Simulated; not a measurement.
# Se2Sn4, a composed functional: a self-consistent calculation at fixed positions

Program: an electronic-structure code (development build), plane waves with its own PAW datasets. The cell is a known structure type with other elements put in, at an estimated volume. It was generated, and needn't be a real material.

## Input

Lengths are in Å, energies in eV and positions fractional. Keys for the starting density, mixing and convergence are left out.

```yaml
crystal:
  lattice:
    - [0.0, 4.730023, 0.0]
    - [4.730023, 0.0, 0.0]
    - [2.365011, 2.365011, -7.391395]
  atoms:
    - { symbol: Se, position: [0.875, 0.125, 0.75] }
    - { symbol: Se, position: [0.125, 0.875, 0.25] }
    - { symbol: Sn, position: [0.54103, 0.29103, 0.41794] }
    - { symbol: Sn, position: [0.29103, 0.54103, 0.91794] }
    - { symbol: Sn, position: [0.45897, 0.70897, 0.58206] }
    - { symbol: Sn, position: [0.70897, 0.45897, 0.08206] }
kpoints:
  mp_grid: { grid: [2, 2, 1], shift: [0, 0, 0] }
magnetization:
  spin_polarized: false
scf:
  occupations: { method: fermi_dirac, width: 0.0758 }
hamiltonian:
  pseudopotentials: { kind: paw }
  xc:
    exchange: pbe
    correlation: pbe
    exx: { coeff: 0.179, omega: 0.162 }
basis:
  ecutwfc: 420
```

## Result

The hybrid ran on the mesh above. Its free energy and density were then corrected to a 4×4×3 mesh, by adding the change that a PBE run showed between the two meshes.

- Free energy: -35045.8361 eV per cell, -5840.9727 eV per atom (its zero depends on the PAW datasets)
- Valence electrons: 88
- k-points at the start of the run: 3
- Spin: not polarised

Electrons near each atom are the smooth valence density's integral over a sphere (radii in Å: Se 1.40, Sn 1.40). The spheres may overlap, only waves up to 11 Å⁻¹ are summed, and the values aren't ionic charges.

| Atom | Electrons |
|---|---|
| Se 1 | 14.80 |
| Se 2 | 14.80 |
| Sn 3 | 12.38 |
| Sn 4 | 12.38 |
| Sn 5 | 12.38 |
| Sn 6 | 12.38 |

Long-wave Fourier components of the smooth valence density, as its integral over the cell times exp(-iG·r), in electrons:

| h k l | d, Å | Re | Im |
|---|---|---|---|
| 0 1 0 | 4.505 | -7.08 | 0.00 |
| 0 1 1 | 4.505 | -7.09 | 0.00 |
| 1 0 0 | 4.505 | -7.08 | 0.00 |
| 1 0 1 | 4.505 | 7.09 | 0.00 |
| 0 0 2 | 3.696 | -5.06 | 0.00 |
| 0 1 2 | 3.412 | -17.1 | 0.00 |
| 0 1 -1 | 3.412 | -17.1 | 0.00 |
| 1 0 2 | 3.412 | -17.1 | 0.00 |
| 1 0 -1 | 3.412 | 17.1 | 0.00 |
| 1 -1 1 | 3.047 | -38.2 | 0.00 |
| 1 -1 -1 | 3.047 | 38.2 | 0.00 |
| 1 1 0 | 3.047 | 38.2 | 0.00 |
| 1 1 2 | 3.047 | -38.2 | 0.00 |
| 0 1 3 | 2.507 | -30.2 | 0.00 |

This state isn't known to be the ground state.
